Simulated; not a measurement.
# TmInNi4, PBE: a self-consistent calculation at fixed positions

Program: an electronic-structure code (development build), plane waves with its own PAW datasets. The cell is strained, with displaced atoms. It was generated, and needn't be a real material.

## Input

Lengths are in Å, energies in eV and positions fractional. Keys for the starting density, mixing and convergence are left out.

```yaml
crystal:
  lattice:
    - [0.000966, 3.409808, 3.4111]
    - [3.404351, 0.00211, 3.409956]
    - [3.399801, 3.404113, 0.006661]
  atoms:
    - { symbol: Tm, position: [0.721371, 0.745309, 0.740348] }
    - { symbol: In, position: [0.996937, 0.009913, 0.01765] }
    - { symbol: Ni, position: [0.36655, 0.355784, 0.381673] }
    - { symbol: Ni, position: [0.8989, 0.394438, 0.323189] }
    - { symbol: Ni, position: [0.392595, 0.379393, 0.834501] }
    - { symbol: Ni, position: [0.361992, 0.858414, 0.374433] }
kpoints:
  mp_grid: { grid: [5, 5, 5], shift: [0.0, 0.5, 0.5] }
magnetization:
  spin_polarized: false
scf:
  occupations: { method: fermi_dirac }
  lower_state_search: "off"
hamiltonian:
  pseudopotentials: { kind: paw }
  xc: pbe
basis:
  ecutwfc: 420
```

## Result

- Free energy: -41869.2270 eV per cell, -6978.2045 eV per atom (its zero depends on the PAW datasets)
- Energy extrapolated to zero smearing: -41868.9833 eV per cell
- Valence electrons: 108
- k-points at the start of the run: 63
- Spin: not polarised

Electrons near each atom are the smooth valence density's integral over a sphere (radii in Å: Tm 1.40, In 1.40, Ni 1.38). The spheres may overlap, only waves up to 11 Å⁻¹ are summed, and the values aren't ionic charges.

| Atom | Electrons |
|---|---|
| Tm 1 | 21.30 |
| In 2 | 11.73 |
| Ni 3 | 18.09 |
| Ni 4 | 18.04 |
| Ni 5 | 18.09 |
| Ni 6 | 18.08 |

Long-wave Fourier components of the smooth valence density, as its integral over the cell times exp(-iG·r), in electrons:

| h k l | d, Å | Re | Im |
|---|---|---|---|
| 1 1 1 | 3.935 | -9.78 | 0.02 |
| 1 0 0 | 3.934 | -13.6 | -5.38 |
| 0 1 0 | 3.932 | -14.1 | -2.45 |
| 0 0 1 | 3.925 | -12.9 | -4.55 |
| 1 1 0 | 3.407 | -9.89 | -3.46 |
| 1 0 1 | 3.406 | -4.86 | -4.49 |
| 0 1 1 | 3.402 | -7.83 | -2.85 |
| 2 1 1 | 2.412 | 18.0 | 7.35 |
| 1 2 1 | 2.409 | 19.7 | -3.54 |
| 1 -1 0 | 2.408 | 19.4 | 1.33 |
| 0 1 -1 | 2.406 | 18.8 | -1.24 |
| 1 1 2 | 2.405 | 18.4 | 4.14 |
| 1 0 -1 | 2.405 | 21.5 | 14.3 |
| 2 2 1 | 2.056 | 9.84 | 27.2 |

This state isn't known to be the ground state.
